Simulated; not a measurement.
# Ba2CaMoO6, r2SCAN with spin-orbit coupling: a self-consistent calculation at fixed positions

Program: an electronic-structure code (development build), plane waves with its own PAW datasets. The cell is strained, with displaced atoms. It was generated, and needn't be a real material.

## Input

Lengths are in Å, energies in eV and positions fractional. Keys for the starting density, mixing and convergence are left out.

```yaml
crystal:
  lattice:
    - [0.047743, 4.180594, 4.149413]
    - [4.135704, -0.035599, 4.232755]
    - [4.037784, 4.166016, 0.062321]
  atoms:
    - { symbol: Ba, position: [0.24159, 0.246898, 0.26109] }
    - { symbol: Ba, position: [0.753006, 0.75391, 0.746686] }
    - { symbol: Ca, position: [0.00534, 0.001132, 0.993107] }
    - { symbol: Mo, position: [0.504971, 0.497058, 0.49803] }
    - { symbol: O, position: [0.742245, 0.281103, 0.257043] }
    - { symbol: O, position: [0.27309, 0.724893, 0.276693] }
    - { symbol: O, position: [0.283107, 0.728204, 0.718858] }
    - { symbol: O, position: [0.718951, 0.274441, 0.736219] }
    - { symbol: O, position: [0.270247, 0.270614, 0.734903] }
    - { symbol: O, position: [0.72518, 0.730141, 0.271494] }
kpoints:
  mp_grid: { grid: [4, 4, 4], shift: [0.5, 0.5, 0.0] }
magnetization:
  noncollinear: true
  spin_orbit: true
scf:
  occupations: { method: fermi_dirac }
hamiltonian:
  pseudopotentials: { kind: paw_fr }
  xc: r2scan
basis:
  ecutwfc: 500
```

## Result

- Free energy: -22109.8820 eV per cell, -2210.9882 eV per atom (its zero depends on the PAW datasets)
- Energy extrapolated to zero smearing: -22109.8820 eV per cell
- Valence electrons: 80
- k-points at the start of the run: 32
- Spin: spinor wavefunctions, with every site's spin moment under 0.01 μB

Electrons near each atom are the smooth valence density's integral over a sphere (radii in Å: Ba 1.40, Ca 1.40, Mo 1.40, O 0.95). The spheres may overlap, only waves up to 11 Å⁻¹ are summed, and the values aren't ionic charges.

| Atom | Electrons |
|---|---|
| Ba 1 | 7.36 |
| Ba 2 | 7.36 |
| Ca 3 | 8.86 |
| Mo 4 | 14.16 |
| O 5 | 5.80 |
| O 6 | 5.77 |
| O 7 | 5.82 |
| O 8 | 5.78 |
| O 9 | 5.77 |
| O 10 | 5.78 |

Long-wave Fourier components of the smooth valence density, as its integral over the cell times exp(-iG·r), in electrons:

| h k l | d, Å | Re | Im |
|---|---|---|---|
| 0 1 0 | 4.861 | -7.53 | -0.19 |
| 1 1 1 | 4.806 | -7.97 | 0.11 |
| 1 0 0 | 4.731 | -7.16 | 0.11 |
| 0 0 1 | 4.708 | -7.30 | 0.20 |
| 1 0 1 | 4.191 | 17.0 | 0.02 |
| 1 1 0 | 4.158 | 16.8 | -1.56 |
| 0 1 1 | 4.061 | 16.9 | -0.28 |
| 0 1 -1 | 2.959 | 11.1 | -1.57 |
| 1 2 1 | 2.958 | 11.4 | 0.55 |
| 2 1 1 | 2.945 | 11.2 | -1.53 |
| 1 -1 0 | 2.934 | 11.3 | 0.01 |
| 1 1 2 | 2.899 | 10.8 | -0.03 |
| 1 0 -1 | 2.855 | 10.5 | 1.15 |
| 1 -1 1 | 2.538 | -0.12 | 0.21 |

This state isn't known to be the ground state.
